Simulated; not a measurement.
# PrS2, PBE: a self-consistent calculation at fixed positions

Program: an electronic-structure code (development build), plane waves with its own PAW datasets. The cell is a crystal's, with a point defect. It was generated, and needn't be a real material.

## Input

Lengths are in Å, energies in eV and positions fractional. Keys for the starting density, mixing and convergence are left out.

```yaml
crystal:
  lattice:
    - [2.110351, 3.644867, 0.095811]
    - [-2.143995, 3.664292, 0.048447]
    - [0.093655, -2.291419, 7.2164]
  atoms:
    - { symbol: Pr, position: [0.490516, 0.501118, 0.502797] }
    - { symbol: S, position: [0.235071, 0.251703, 0.714303] }
    - { symbol: S, position: [0.76561, 0.75218, 0.288351] }
kpoints:
  mp_grid: { grid: [5, 5, 3], shift: [0.0, 0.0, 0.5] }
magnetization:
  spin_polarized: false
scf:
  occupations: { method: fermi_dirac }
  lower_state_search: "off"
hamiltonian:
  pseudopotentials: { kind: paw }
  xc: pbe
basis:
  ecutwfc: 420
```

## Result

- Free energy: -8742.6747 eV per cell, -2914.2249 eV per atom (its zero depends on the PAW datasets)
- Energy extrapolated to zero smearing: -8742.5148 eV per cell
- Valence electrons: 25
- k-points at the start of the run: 38
- Spin: not polarised

Electrons near each atom are the smooth valence density's integral over a sphere (radii in Å: Pr 1.40, S 1.32). The spheres may overlap, only waves up to 11 Å⁻¹ are summed, and the values aren't ionic charges.

| Atom | Electrons |
|---|---|
| Pr 1 | 10.27 |
| S 2 | 5.19 |
| S 3 | 5.17 |

Long-wave Fourier components of the smooth valence density, as its integral over the cell times exp(-iG·r), in electrons:

| h k l | d, Å | Re | Im |
|---|---|---|---|
| 0 0 1 | 7.259 | -13.2 | 0.21 |
| 0 1 0 | 3.640 | -6.91 | 0.04 |
| 1 0 0 | 3.633 | -6.22 | -0.42 |
| 0 0 2 | 3.629 | 1.00 | -0.15 |
| 1 1 -1 | 3.579 | -5.79 | -0.49 |
| 1 1 0 | 3.505 | 0.07 | 0.46 |
| 0 1 -1 | 3.496 | 0.25 | 0.10 |
| 1 0 -1 | 3.429 | 0.14 | 0.47 |
| 1 0 1 | 3.095 | 11.0 | 0.19 |
| 0 1 1 | 3.056 | 11.0 | -0.25 |
| 1 1 -2 | 2.979 | 10.3 | 0.49 |
| 1 1 1 | 2.855 | -3.49 | -0.23 |
| 0 1 -2 | 2.816 | -2.83 | -0.13 |
| 1 0 -2 | 2.749 | -3.10 | -0.45 |

This state isn't known to be the ground state.
